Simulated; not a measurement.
# Ag3I2, a composed functional: a self-consistent calculation at fixed positions

Program: an electronic-structure code (development build), plane waves with its own PAW datasets. The cell is a known structure type with other elements put in, then strained and with its atoms displaced. It was generated, and needn't be a real material.

## Input

Lengths are in Å, energies in eV and positions fractional. Keys for the starting density, mixing and convergence are left out.

```yaml
crystal:
  lattice:
    - [5.316534, 0.244339, 0.048301]
    - [0.244339, 5.185016, -0.164809]
    - [0.048301, -0.164809, 5.143661]
  atoms:
    - { symbol: Ag, position: [0.539574, 0.894829, 0.017098] }
    - { symbol: Ag, position: [0.011688, 0.523251, 0.897871] }
    - { symbol: Ag, position: [0.873177, 0.020421, 0.534065] }
    - { symbol: I, position: [0.037833, 0.050623, 0.030198] }
    - { symbol: I, position: [0.503162, 0.491936, 0.49977] }
kpoints:
  mp_grid: { grid: [4, 4, 4], shift: [0.0, 0.5, 0.0] }
magnetization:
  spin_polarized: false
scf:
  occupations: { method: fermi_dirac }
  lower_state_search: "off"
hamiltonian:
  pseudopotentials: { kind: paw }
  xc: { exchange: rpbe, correlation: lyp }
basis:
  ecutwfc: 420
```

## Result

- Free energy: -37820.8172 eV per cell, -7564.1634 eV per atom (its zero depends on the PAW datasets)
- Energy extrapolated to zero smearing: -37820.7811 eV per cell
- Valence electrons: 91
- k-points at the start of the run: 32
- Spin: not polarised

Electrons near each atom are the smooth valence density's integral over a sphere (radii in Å: Ag 1.40, I 1.40). The spheres may overlap, only waves up to 11 Å⁻¹ are summed, and the values aren't ionic charges.

| Atom | Electrons |
|---|---|
| Ag 1 | 17.98 |
| Ag 2 | 18.03 |
| Ag 3 | 18.00 |
| I 4 | 15.25 |
| I 5 | 15.08 |

Long-wave Fourier components of the smooth valence density, as its integral over the cell times exp(-iG·r), in electrons:

| h k l | d, Å | Re | Im |
|---|---|---|---|
| 1 0 0 | 5.298 | 11.4 | 11.6 |
| 0 1 0 | 5.160 | 12.1 | 5.25 |
| 0 0 1 | 5.135 | 13.0 | 8.83 |
| 1 1 0 | 3.883 | 6.23 | 0.40 |
| 0 1 -1 | 3.764 | 9.57 | 18.1 |
| 1 0 1 | 3.730 | 9.29 | -0.26 |
| 1 0 -1 | 3.646 | 12.5 | -20.2 |
| 1 -1 0 | 3.535 | 8.73 | 21.3 |
| 0 1 1 | 3.527 | 7.86 | 0.47 |
| 1 1 -1 | 3.146 | -28.9 | -10.7 |
| 1 1 1 | 3.050 | -38.1 | -21.9 |
| 1 -1 1 | 2.997 | -25.9 | -6.16 |
| 1 -1 -1 | 2.833 | -24.0 | 7.46 |
| 2 0 0 | 2.649 | 38.2 | -0.14 |

This state isn't known to be the ground state.
